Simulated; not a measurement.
# BTmH3, a composed functional: a self-consistent calculation at fixed positions

Program: an electronic-structure code (development build), plane waves with its own PAW datasets. The cell is a known structure type with other elements put in, at an estimated volume. It was generated, and needn't be a real material.

## Input

Lengths are in Å, energies in eV and positions fractional. Keys for the starting density, mixing and convergence are left out.

```yaml
crystal:
  lattice:
    - [3.719853, 0.0, 0.0]
    - [0.0, 3.719853, 0.0]
    - [0.0, 0.0, 3.719853]
  atoms:
    - { symbol: B, position: [0.5, 0.5, 0.5] }
    - { symbol: Tm, position: [0.0, 0.0, 0.0] }
    - { symbol: H, position: [0.0, 0.5, 0.5] }
    - { symbol: H, position: [0.5, 0.0, 0.5] }
    - { symbol: H, position: [0.5, 0.5, 0.0] }
kpoints:
  mp_grid: { grid: [5, 5, 5], shift: [0.5, 0.5, 0.5] }
magnetization:
  spin_polarized: false
scf:
  occupations: { method: fermi_dirac, width: 0.0975 }
  lower_state_search: standard
hamiltonian:
  pseudopotentials: { kind: paw }
  xc: { exchange: r2scan, correlation: pbe }
basis:
  ecutwfc: 500
```

## Result

- Free energy: -13122.9257 eV per cell, -2624.5851 eV per atom (its zero depends on the PAW datasets)
- Energy extrapolated to zero smearing: -13122.7954 eV per cell
- Valence electrons: 29
- k-points at the start of the run: 10
- Spin: not polarised

Electrons near each atom are the smooth valence density's integral over a sphere (radii in Å: B 1.15, Tm 1.40, H 0.66). The spheres may overlap, only waves up to 11 Å⁻¹ are summed, and the values aren't ionic charges.

| Atom | Electrons |
|---|---|
| B 1 | 2.34 |
| Tm 2 | 20.81 |
| H 3 | 0.59 |
| H 4 | 0.59 |
| H 5 | 0.59 |

Long-wave Fourier components of the smooth valence density, as its integral over the cell times exp(-iG·r), in electrons:

| h k l | d, Å | Re | Im |
|---|---|---|---|
| 0 0 1 | 3.720 | 15.0 | 0.00 |
| 0 1 0 | 3.720 | 15.0 | 0.00 |
| 1 0 0 | 3.720 | 15.0 | 0.00 |
| 0 1 1 | 2.630 | 15.0 | 0.00 |
| 0 1 -1 | 2.630 | 15.0 | 0.00 |
| 1 0 1 | 2.630 | 15.0 | 0.00 |
| 1 0 -1 | 2.630 | 15.0 | 0.00 |
| 1 1 0 | 2.630 | 15.0 | 0.00 |
| 1 -1 0 | 2.630 | 15.0 | 0.00 |
| 1 1 1 | 2.148 | 13.5 | 0.00 |
| 1 1 -1 | 2.148 | 13.5 | 0.00 |
| 1 -1 1 | 2.148 | 13.5 | 0.00 |
| 1 -1 -1 | 2.148 | 13.5 | 0.00 |
| 0 0 2 | 1.860 | 12.2 | 0.00 |

This state isn't known to be the ground state.
